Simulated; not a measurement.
# TeCu2Na2O6, a composed functional: a self-consistent calculation at fixed positions

Program: an electronic-structure code (development build), plane waves with its own PAW datasets. The cell is strained, with displaced atoms. It was generated, and needn't be a real material.

## Input

Lengths are in Å, energies in eV and positions fractional. Keys for the starting density, mixing and convergence are left out.

```yaml
crystal:
  lattice:
    - [2.824799, 4.236992, -0.028605]
    - [2.856903, -4.258107, -0.033814]
    - [2.439884, -0.012111, -5.278742]
  atoms:
    - { symbol: Te, position: [0.019819, 0.012264, 0.995546] }
    - { symbol: Cu, position: [0.658188, 0.326804, 0.998859] }
    - { symbol: Cu, position: [0.339175, 0.663669, 0.012756] }
    - { symbol: Na, position: [0.199663, 0.826358, 0.499488] }
    - { symbol: Na, position: [0.811743, 0.176123, 0.499565] }
    - { symbol: O, position: [0.355787, 0.046492, 0.78144] }
    - { symbol: O, position: [0.974323, 0.638949, 0.207982] }
    - { symbol: O, position: [0.631195, 0.96686, 0.209727] }
    - { symbol: O, position: [0.027304, 0.359228, 0.793705] }
    - { symbol: O, position: [0.752531, 0.745594, 0.836309] }
    - { symbol: O, position: [0.224351, 0.238114, 0.181932] }
kpoints:
  mp_grid: { grid: [4, 4, 4], shift: [0.5, 0.5, 0.5] }
magnetization:
  spin_polarized: false
scf:
  occupations: { method: fermi_dirac }
  lower_state_search: "off"
hamiltonian:
  pseudopotentials: { kind: paw }
  xc: { exchange: { rpw86: 0.34, pbe: 0.66 }, correlation: pbe }
basis:
  ecutwfc: 420
```

## Result

- Free energy: -26658.0909 eV per cell, -2423.4628 eV per atom (its zero depends on the PAW datasets)
- Energy extrapolated to zero smearing: -26658.0130 eV per cell
- Valence electrons: 108
- k-points at the start of the run: 32
- Spin: not polarised

Electrons near each atom are the smooth valence density's integral over a sphere (radii in Å: Te 1.40, Cu 1.40, Na 1.40, O 0.95). The spheres may overlap, only waves up to 11 Å⁻¹ are summed, and the values aren't ionic charges.

| Atom | Electrons |
|---|---|
| Te 1 | 15.60 |
| Cu 2 | 19.25 |
| Cu 3 | 19.19 |
| Na 4 | 8.58 |
| Na 5 | 8.56 |
| O 6 | 5.85 |
| O 7 | 5.77 |
| O 8 | 5.74 |
| O 9 | 5.79 |
| O 10 | 5.71 |
| O 11 | 5.76 |

Long-wave Fourier components of the smooth valence density, as its integral over the cell times exp(-iG·r), in electrons:

| h k l | d, Å | Re | Im |
|---|---|---|---|
| 0 0 1 | 5.252 | 41.6 | -1.19 |
| 0 1 0 | 4.404 | 6.21 | -1.86 |
| 1 0 0 | 4.380 | 3.66 | -2.04 |
| 1 -1 0 | 4.247 | -13.4 | -0.03 |
| 0 1 1 | 4.230 | -8.34 | -0.43 |
| 1 0 1 | 4.205 | -10.5 | -0.17 |
| 1 -1 -1 | 3.304 | 5.13 | -1.50 |
| 1 -1 1 | 3.301 | 9.32 | 1.14 |
| 0 1 -1 | 2.890 | -12.6 | -1.09 |
| 1 0 -1 | 2.884 | -8.92 | -0.88 |
| 1 1 1 | 2.835 | 25.8 | -1.20 |
| 0 1 2 | 2.745 | -2.71 | 0.66 |
| 1 0 2 | 2.737 | -10.1 | 1.52 |
| 0 0 2 | 2.626 | 28.7 | -1.25 |

This state isn't known to be the ground state.
